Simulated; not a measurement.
# Sc3CoC4, a composed functional: a self-consistent calculation at fixed positions

Program: an electronic-structure code (development build), plane waves with its own PAW datasets. The cell is strained, with displaced atoms. It was generated, and needn't be a real material.

## Input

Lengths are in Å, energies in eV and positions fractional. Keys for the starting density, mixing and convergence are left out.

```yaml
crystal:
  lattice:
    - [0.063901, 4.254758, -0.061443]
    - [3.333474, 0.049434, 0.024007]
    - [1.65614, 2.236336, -6.041107]
  atoms:
    - { symbol: Sc, position: [0.990499, 0.493312, 0.005866] }
    - { symbol: Sc, position: [0.692631, 0.692596, 0.618138] }
    - { symbol: Sc, position: [0.315838, 0.310623, 0.373142] }
    - { symbol: Co, position: [0.501413, 0.993703, 0.002254] }
    - { symbol: C, position: [0.034206, 0.876677, 0.248131] }
    - { symbol: C, position: [0.700732, 0.885832, 0.25178] }
    - { symbol: C, position: [0.960249, 0.129476, 0.752982] }
    - { symbol: C, position: [0.291714, 0.123272, 0.746252] }
kpoints:
  mp_grid: { grid: [5, 6, 3], shift: [0.0, 0.0, 0.0] }
magnetization:
  spin_polarized: false
scf:
  occupations: { method: tetrahedron }
  lower_state_search: "off"
hamiltonian:
  pseudopotentials: { kind: paw }
  xc: { exchange: r2scan, correlation: pbe }
basis:
  ecutwfc: 500
```

## Result

- Free energy: -12563.9481 eV per cell, -1570.4935 eV per atom (its zero depends on the PAW datasets)
- Valence electrons: 66
- k-points at the start of the run: 46
- Spin: not polarised

Electrons near each atom are the smooth valence density's integral over a sphere (radii in Å: Sc 1.40, Co 1.39, C 1.06). The spheres may overlap, only waves up to 11 Å⁻¹ are summed, and the values aren't ionic charges.

| Atom | Electrons |
|---|---|
| Sc 1 | 10.07 |
| Sc 2 | 9.90 |
| Sc 3 | 9.95 |
| Co 4 | 17.34 |
| C 5 | 4.27 |
| C 6 | 4.31 |
| C 7 | 4.28 |
| C 8 | 4.27 |

Long-wave Fourier components of the smooth valence density, as its integral over the cell times exp(-iG·r), in electrons:

| h k l | d, Å | Re | Im |
|---|---|---|---|
| 0 0 1 | 6.020 | 11.6 | -0.95 |
| 1 0 1 | 4.046 | -7.90 | 0.66 |
| 1 0 0 | 3.974 | -8.33 | 0.81 |
| 0 1 0 | 3.224 | 8.81 | 0.10 |
| 0 1 1 | 3.199 | 8.17 | 0.04 |
| 0 0 2 | 3.010 | 9.85 | -0.83 |
| 1 0 2 | 2.961 | 1.85 | 0.70 |
| 1 0 -1 | 2.878 | 1.79 | -0.12 |
| 1 1 1 | 2.662 | -1.56 | -0.67 |
| 1 -1 0 | 2.585 | -2.19 | 0.47 |
| 0 1 -1 | 2.583 | 10.3 | -0.04 |
| 0 1 2 | 2.545 | 10.2 | 0.87 |
| 1 1 2 | 2.440 | -23.8 | -0.27 |
| 1 1 0 | 2.429 | -23.9 | -0.57 |

This state isn't known to be the ground state.
